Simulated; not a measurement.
# Ba4Pd2O6, a composed functional: a self-consistent calculation at fixed positions

Program: an electronic-structure code (development build), plane waves with its own PAW datasets. The cell is a slab in vacuum. It was generated, and needn't be a real material.

## Input

Lengths are in Å, energies in eV and positions fractional. Keys for the starting density, mixing and convergence are left out.

```yaml
crystal:
  lattice:
    - [3.990146, 0.0, 0.0]
    - [-0.010116, -3.779165, 0.0]
    - [0.0, 0.0, 25.507717]
  atoms:
    - { symbol: Ba, position: [0.740813, 0.714887, 0.051142] }
    - { symbol: Ba, position: [0.334859, 0.187786, 0.308095] }
    - { symbol: Ba, position: [0.812953, 0.681211, 0.206816] }
    - { symbol: Ba, position: [0.457067, 0.128591, 0.45303] }
    - { symbol: Pd, position: [0.290218, 0.219506, 0.126756] }
    - { symbol: Pd, position: [0.905835, 0.672547, 0.381685] }
    - { symbol: O, position: [0.791715, 0.221051, 0.125843] }
    - { symbol: O, position: [0.356453, 0.677015, 0.380233] }
    - { symbol: O, position: [0.325391, 0.210059, 0.208085] }
    - { symbol: O, position: [0.888842, 0.647788, 0.45609] }
    - { symbol: O, position: [0.259319, 0.210177, 0.050399] }
    - { symbol: O, position: [0.845001, 0.646905, 0.302432] }
kpoints:
  mp_grid: { grid: [5, 5, 1], shift: [0.5, 0.5, 0.0] }
magnetization:
  spin_polarized: false
scf:
  occupations: { method: fermi_dirac }
  lower_state_search: "off"
hamiltonian:
  pseudopotentials: { kind: paw }
  xc: { exchange: rpw86, correlation: pbe }
basis:
  ecutwfc: 420
```

## Result

- Free energy: -41502.9323 eV per cell, -3458.5777 eV per atom (its zero depends on the PAW datasets)
- Energy extrapolated to zero smearing: -41502.9194 eV per cell
- Valence electrons: 112
- k-points at the start of the run: 13
- Spin: not polarised

Electrons near each atom are the smooth valence density's integral over a sphere (radii in Å: Ba 1.40, Pd 1.40, O 0.95). The spheres may overlap, only waves up to 11 Å⁻¹ are summed, and the values aren't ionic charges.

| Atom | Electrons |
|---|---|
| Ba 1 | 7.42 |
| Ba 2 | 7.51 |
| Ba 3 | 7.48 |
| Ba 4 | 7.47 |
| Pd 5 | 17.72 |
| Pd 6 | 18.07 |
| O 7 | 5.72 |
| O 8 | 5.82 |
| O 9 | 5.65 |
| O 10 | 5.69 |
| O 11 | 5.65 |
| O 12 | 5.68 |

Long-wave Fourier components of the smooth valence density, as its integral over the cell times exp(-iG·r), in electrons:

| h k l | d, Å | Re | Im |
|---|---|---|---|
| 0 0 1 | 25.508 | -2.21 | -72.8 |
| 0 0 2 | 12.754 | 1.69 | 1.15 |
| 0 0 3 | 8.503 | -1.49 | -39.3 |
| 0 0 4 | 6.377 | -25.3 | 2.25 |
| 0 0 5 | 5.101 | 1.19 | 1.63 |
| 0 0 6 | 4.251 | -2.84 | -0.47 |
| 1 0 0 | 3.990 | 4.48 | -2.82 |
| 1 0 1 | 3.942 | -10.3 | -13.7 |
| 1 0 -1 | 3.942 | -4.35 | -6.86 |
| 1 0 2 | 3.808 | -12.6 | 12.0 |
| 1 0 -2 | 3.808 | 12.1 | -8.10 |
| 0 1 0 | 3.779 | -6.55 | -2.35 |
| 0 1 1 | 3.738 | 6.10 | -20.3 |
| 0 1 -1 | 3.738 | 11.4 | -30.3 |

This state isn't known to be the ground state.
